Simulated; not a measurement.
# AgBiCa3, r2SCAN: a self-consistent calculation at fixed positions

Program: an electronic-structure code (development build), plane waves with its own PAW datasets. The cell is a known structure type with other elements put in, at an estimated volume. It was generated, and needn't be a real material.

## Input

Lengths are in Å, energies in eV and positions fractional. Keys for the starting density, mixing and convergence are left out.

```yaml
crystal:
  lattice:
    - [5.070865, 0.0, 0.0]
    - [0.0, 5.070865, 0.0]
    - [0.0, 0.0, 5.070865]
  atoms:
    - { symbol: Ag, position: [0.5, 0.5, 0.5] }
    - { symbol: Bi, position: [0.0, 0.0, 0.0] }
    - { symbol: Ca, position: [0.0, 0.5, 0.5] }
    - { symbol: Ca, position: [0.5, 0.0, 0.5] }
    - { symbol: Ca, position: [0.5, 0.5, 0.0] }
kpoints:
  mp_grid: { grid: [4, 4, 4], shift: [0.0, 0.0, 0.0] }
magnetization:
  spin_polarized: false
scf:
  occupations: { method: fermi_dirac, width: 0.0103 }
  lower_state_search: "off"
hamiltonian:
  pseudopotentials: { kind: paw }
  xc: r2scan
basis:
  ecutwfc: 500
```

## Result

- Free energy: -25479.6383 eV per cell, -5095.9277 eV per atom (its zero depends on the PAW datasets)
- Energy extrapolated to zero smearing: -25479.6376 eV per cell
- Valence electrons: 64
- k-points at the start of the run: 10
- Spin: not polarised

Electrons near each atom are the smooth valence density's integral over a sphere (radii in Å: Ag 1.40, Bi 1.40, Ca 1.40). The spheres may overlap, only waves up to 11 Å⁻¹ are summed, and the values aren't ionic charges.

| Atom | Electrons |
|---|---|
| Ag 1 | 18.64 |
| Bi 2 | 12.92 |
| Ca 3 | 8.66 |
| Ca 4 | 8.66 |
| Ca 5 | 8.66 |

Long-wave Fourier components of the smooth valence density, as its integral over the cell times exp(-iG·r), in electrons:

| h k l | d, Å | Re | Im |
|---|---|---|---|
| 0 0 1 | 5.071 | -12.3 | 0.00 |
| 0 1 0 | 5.071 | -12.3 | 0.00 |
| 1 0 0 | 5.071 | -12.3 | 0.00 |
| 0 1 1 | 3.586 | 17.3 | 0.00 |
| 0 1 -1 | 3.586 | 17.3 | 0.00 |
| 1 0 1 | 3.586 | 17.3 | 0.00 |
| 1 0 -1 | 3.586 | 17.3 | 0.00 |
| 1 1 0 | 3.586 | 17.3 | 0.00 |
| 1 -1 0 | 3.586 | 17.3 | 0.00 |
| 1 1 1 | 2.928 | 11.8 | 0.00 |
| 1 1 -1 | 2.928 | 11.8 | 0.00 |
| 1 -1 1 | 2.928 | 11.8 | 0.00 |
| 1 -1 -1 | 2.928 | 11.8 | 0.00 |
| 0 0 2 | 2.535 | 31.6 | 0.00 |

This state isn't known to be the ground state.
